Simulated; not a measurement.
# Ag2Sc2O4C, HSE06: a self-consistent calculation at fixed positions

Program: an electronic-structure code (development build), plane waves with its own PAW datasets. The cell is a crystal's, with a point defect. It was generated, and needn't be a real material.

## Input

Lengths are in Å, energies in eV and positions fractional. Keys for the starting density, mixing and convergence are left out.

```yaml
crystal:
  lattice:
    - [1.731875, 2.951862, -0.008912]
    - [-1.592443, 2.871361, 0.033983]
    - [-0.164341, 0.055456, 12.888012]
  atoms:
    - { symbol: Ag, position: [0.34115, 0.330744, 0.249693] }
    - { symbol: Ag, position: [0.67169, 0.664743, 0.748213] }
    - { symbol: Sc, position: [0.011508, 0.982375, 4.0e-06] }
    - { symbol: Sc, position: [0.994872, 0.996683, 0.498527] }
    - { symbol: O, position: [0.340609, 0.316986, 0.080961] }
    - { symbol: O, position: [0.658708, 0.673617, 0.580925] }
    - { symbol: O, position: [0.334625, 0.342935, 0.417018] }
    - { symbol: O, position: [0.664269, 0.669042, 0.9171] }
    - { symbol: C, position: [0.400822, 0.254954, 0.619093] }
kpoints:
  mp_grid: { grid: [4, 4, 1], shift: [0, 0, 0] }
magnetization:
  spin_polarized: false
scf:
  occupations: { method: fermi_dirac }
hamiltonian:
  pseudopotentials: { kind: paw }
  xc: hse06
basis:
  ecutwfc: 420
```

## Result

The hybrid ran on the mesh above. Its free energy and density were then corrected to a 6×6×2 mesh, by adding the change that a PBE run showed between the two meshes.

- Free energy: -21979.9817 eV per cell, -2442.2202 eV per atom (its zero depends on the PAW datasets)
- Valence electrons: 88
- k-points at the start of the run: 10
- Spin: not polarised

Electrons near each atom are the smooth valence density's integral over a sphere (radii in Å: Ag 1.40, Sc 1.40, O 0.95, C 1.06). The spheres may overlap, only waves up to 11 Å⁻¹ are summed, and the values aren't ionic charges.

| Atom | Electrons |
|---|---|
| Ag 1 | 17.97 |
| Ag 2 | 18.08 |
| Sc 3 | 9.63 |
| Sc 4 | 9.81 |
| O 5 | 5.70 |
| O 6 | 5.72 |
| O 7 | 5.70 |
| O 8 | 5.69 |
| C 9 | 3.43 |

Long-wave Fourier components of the smooth valence density, as its integral over the cell times exp(-iG·r), in electrons:

| h k l | d, Å | Re | Im |
|---|---|---|---|
| 0 0 1 | 12.884 | -2.95 | 2.53 |
| 0 0 2 | 6.442 | -3.63 | -3.51 |
| 0 0 3 | 4.295 | 2.26 | 1.92 |
| 0 0 4 | 3.221 | 28.8 | 0.54 |
| 1 0 0 | 2.946 | -11.6 | -1.21 |
| 1 1 0 | 2.909 | -10.2 | 2.84 |
| 1 0 -1 | 2.883 | 28.8 | 0.75 |
| 1 0 1 | 2.860 | -26.3 | 0.03 |
| 1 1 1 | 2.843 | 27.7 | -2.95 |
| 1 1 -1 | 2.832 | -26.8 | -0.14 |
| 0 1 0 | 2.826 | -8.74 | -1.57 |
| 0 1 1 | 2.776 | -26.1 | 1.23 |
| 0 1 -1 | 2.745 | 26.9 | 1.95 |
| 1 0 -2 | 2.698 | 19.6 | -2.74 |

This state isn't known to be the ground state.
